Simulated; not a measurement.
# Hf2Fe4, PBE: a self-consistent calculation at fixed positions

Program: an electronic-structure code (development build), plane waves with its own PAW datasets. The cell is a known structure type with other elements put in, then strained and with its atoms displaced. It was generated, and needn't be a real material.

## Input

Lengths are in Å, energies in eV and positions fractional. Keys for the starting density, mixing and convergence are left out.

```yaml
crystal:
  lattice:
    - [0.019102, 3.492033, 3.467676]
    - [3.466462, 0.011698, 3.47508]
    - [3.509105, 3.54208, -0.030946]
  atoms:
    - { symbol: Hf, position: [0.02059, 0.98655, 0.996166] }
    - { symbol: Hf, position: [0.267233, 0.258563, 0.231018] }
    - { symbol: Fe, position: [0.635509, 0.640565, 0.607138] }
    - { symbol: Fe, position: [0.129077, 0.641755, 0.600424] }
    - { symbol: Fe, position: [0.627721, 0.638304, 0.127184] }
    - { symbol: Fe, position: [0.594711, 0.148079, 0.637188] }
kpoints:
  mp_grid: { grid: [5, 5, 5], shift: [0.0, 0.0, 0.0] }
magnetization:
  spin_polarized: false
scf:
  occupations: { method: fermi_dirac }
  lower_state_search: "off"
hamiltonian:
  pseudopotentials: { kind: paw }
  xc: pbe
basis:
  ecutwfc: 420
```

## Result

- Free energy: -49365.9059 eV per cell, -8227.6510 eV per atom (its zero depends on the PAW datasets)
- Energy extrapolated to zero smearing: -49365.7287 eV per cell
- Valence electrons: 116
- k-points at the start of the run: 63
- Spin: not polarised

Electrons near each atom are the smooth valence density's integral over a sphere (radii in Å: Hf 1.40, Fe 1.40). The spheres may overlap, only waves up to 11 Å⁻¹ are summed, and the values aren't ionic charges.

| Atom | Electrons |
|---|---|
| Hf 1 | 24.08 |
| Hf 2 | 24.07 |
| Fe 3 | 16.08 |
| Fe 4 | 16.09 |
| Fe 5 | 16.08 |
| Fe 6 | 16.08 |

Long-wave Fourier components of the smooth valence density, as its integral over the cell times exp(-iG·r), in electrons:

| h k l | d, Å | Re | Im |
|---|---|---|---|
| 0 0 1 | 4.080 | 2.56 | -3.27 |
| 1 1 1 | 4.032 | 2.06 | 2.06 |
| 0 1 0 | 4.014 | 1.97 | 1.27 |
| 1 0 0 | 4.003 | -1.65 | -5.71 |
| 1 0 1 | 3.511 | 0.67 | -2.24 |
| 1 1 0 | 3.487 | -2.00 | 2.33 |
| 0 1 1 | 3.478 | 4.67 | 0.48 |
| 1 1 2 | 2.493 | 30.0 | 2.59 |
| 0 1 -1 | 2.487 | 29.3 | -5.00 |
| 1 0 -1 | 2.470 | 29.0 | -2.96 |
| 2 1 1 | 2.461 | 29.3 | -3.01 |
| 1 2 1 | 2.454 | 29.7 | -0.01 |
| 1 -1 0 | 2.449 | 29.9 | -7.09 |
| 1 0 2 | 2.132 | 24.8 | 23.8 |

This state isn't known to be the ground state.
